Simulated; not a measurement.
# Zr6Al2Si, PBE: a self-consistent calculation at fixed positions

Program: an electronic-structure code (development build), plane waves with its own PAW datasets. The cell is a known structure type with other elements put in, at an estimated volume. It was generated, and needn't be a real material.

## Input

Lengths are in Å, energies in eV and positions fractional. Keys for the starting density, mixing and convergence are left out.

```yaml
crystal:
  lattice:
    - [8.086111, 0.0, 0.0]
    - [-4.043055, 7.00278, 0.0]
    - [0.0, 0.0, 3.430474]
  atoms:
    - { symbol: Zr, position: [0.2531, 0.0, 0.5] }
    - { symbol: Zr, position: [0.7469, 0.7469, 0.5] }
    - { symbol: Zr, position: [0.0, 0.2531, 0.5] }
    - { symbol: Al, position: [0.3333, 0.6667, 0.5] }
    - { symbol: Al, position: [0.6667, 0.3333, 0.5] }
    - { symbol: Si, position: [0.0, 0.0, 0.0] }
    - { symbol: Zr, position: [0.6035, 0.0, 0.0] }
    - { symbol: Zr, position: [0.3965, 0.3965, 0.0] }
    - { symbol: Zr, position: [0.0, 0.6035, 0.0] }
kpoints:
  mp_grid: { grid: [3, 3, 5], shift: [0.0, 0.0, 0.5] }
magnetization:
  spin_polarized: false
scf:
  occupations: { method: fermi_dirac }
  lower_state_search: "off"
hamiltonian:
  pseudopotentials: { kind: paw }
  xc: pbe
basis:
  ecutwfc: 420
```

## Result

- Free energy: -26817.6575 eV per cell, -2979.7397 eV per atom (its zero depends on the PAW datasets)
- Energy extrapolated to zero smearing: -26817.5275 eV per cell
- Valence electrons: 82
- k-points at the start of the run: 12
- Spin: not polarised

Electrons near each atom are the smooth valence density's integral over a sphere (radii in Å: Zr 1.40, Al 1.40, Si 1.40). The spheres may overlap, only waves up to 11 Å⁻¹ are summed, and the values aren't ionic charges.

| Atom | Electrons |
|---|---|
| Zr 1 | 10.02 |
| Zr 2 | 10.01 |
| Zr 3 | 10.02 |
| Al 4 | 2.10 |
| Al 5 | 2.10 |
| Si 6 | 3.69 |
| Zr 7 | 9.91 |
| Zr 8 | 9.91 |
| Zr 9 | 9.91 |

Long-wave Fourier components of the smooth valence density, as its integral over the cell times exp(-iG·r), in electrons:

| h k l | d, Å | Re | Im |
|---|---|---|---|
| 1 0 0 | 7.003 | 4.78 | 0.00 |
| 0 1 0 | 7.003 | 4.78 | 0.00 |
| 1 -1 0 | 7.003 | 4.78 | 0.00 |
| 1 1 0 | 4.043 | -14.1 | 1.08 |
| 2 -1 0 | 4.043 | -14.1 | -1.08 |
| 1 -2 0 | 4.043 | -14.1 | 1.08 |
| 2 0 0 | 3.501 | 4.46 | 0.00 |
| 0 2 0 | 3.501 | 4.46 | 0.00 |
| 2 -2 0 | 3.501 | 4.46 | 0.00 |
| 0 0 1 | 3.430 | -0.41 | 0.00 |
| 0 1 1 | 3.081 | -7.63 | 0.00 |
| 0 1 -1 | 3.081 | -7.63 | 0.00 |
| 1 0 1 | 3.081 | -7.63 | 0.00 |
| 1 0 -1 | 3.081 | -7.63 | 0.00 |

This state isn't known to be the ground state.
